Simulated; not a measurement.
# Pd5ZnSeS, PBE: a self-consistent calculation at fixed positions

Program: an electronic-structure code (development build), plane waves with its own PAW datasets. The cell is a crystal's, with a point defect. It was generated, and needn't be a real material.

## Input

Lengths are in Å, energies in eV and positions fractional. Keys for the starting density, mixing and convergence are left out.

```yaml
crystal:
  lattice:
    - [4.195539, -0.004376, 0.001538]
    - [-0.004376, 4.202003, -0.001513]
    - [0.002702, -0.002658, 7.363109]
  atoms:
    - { symbol: Pd, position: [0.518704, 0.986845, 0.728715] }
    - { symbol: Pd, position: [0.996989, 0.486217, 0.708499] }
    - { symbol: Pd, position: [0.515538, 0.019938, 0.285562] }
    - { symbol: Pd, position: [0.011484, 0.472796, 0.290719] }
    - { symbol: Pd, position: [0.993958, 0.026141, 0.993626] }
    - { symbol: Zn, position: [0.485811, 0.455638, 0.996376] }
    - { symbol: Se, position: [0.978871, 0.003901, 0.485041] }
    - { symbol: S, position: [0.407872, 0.482602, 0.545304] }
kpoints:
  mp_grid: { grid: [4, 4, 3], shift: [0.0, 0.5, 0.5] }
magnetization:
  spin_polarized: false
scf:
  occupations: { method: fermi_dirac }
  lower_state_search: "off"
hamiltonian:
  pseudopotentials: { kind: paw }
  xc: pbe
basis:
  ecutwfc: 420
```

## Result

- Free energy: -44554.4766 eV per cell, -5569.3096 eV per atom (its zero depends on the PAW datasets)
- Energy extrapolated to zero smearing: -44554.4132 eV per cell
- Valence electrons: 124
- k-points at the start of the run: 24
- Spin: not polarised

Electrons near each atom are the smooth valence density's integral over a sphere (radii in Å: Pd 1.40, Zn 1.40, Se 1.40, S 1.32). The spheres may overlap, only waves up to 11 Å⁻¹ are summed, and the values aren't ionic charges.

| Atom | Electrons |
|---|---|
| Pd 1 | 17.28 |
| Pd 2 | 17.54 |
| Pd 3 | 17.26 |
| Pd 4 | 17.30 |
| Pd 5 | 17.12 |
| Zn 6 | 11.03 |
| Se 7 | 15.25 |
| S 8 | 5.61 |

Long-wave Fourier components of the smooth valence density, as its integral over the cell times exp(-iG·r), in electrons:

| h k l | d, Å | Re | Im |
|---|---|---|---|
| 0 0 1 | 7.363 | -6.27 | 1.20 |
| 0 1 0 | 4.202 | 13.8 | -10.1 |
| 1 0 0 | 4.196 | 14.1 | 1.56 |
| 0 0 2 | 3.682 | -10.7 | 4.07 |
| 0 1 -1 | 3.651 | 1.08 | -1.47 |
| 0 1 1 | 3.648 | -6.07 | -4.56 |
| 1 0 1 | 3.646 | -7.93 | -2.21 |
| 1 0 -1 | 3.644 | -6.42 | 1.25 |
| 1 -1 0 | 2.972 | -13.2 | 9.17 |
| 1 1 0 | 2.966 | -13.9 | 4.94 |
| 0 1 -2 | 2.770 | 8.32 | -7.18 |
| 1 0 2 | 2.768 | 12.0 | -0.19 |
| 0 1 2 | 2.768 | 11.2 | 3.91 |
| 1 0 -2 | 2.766 | 13.1 | -3.06 |

This state isn't known to be the ground state.
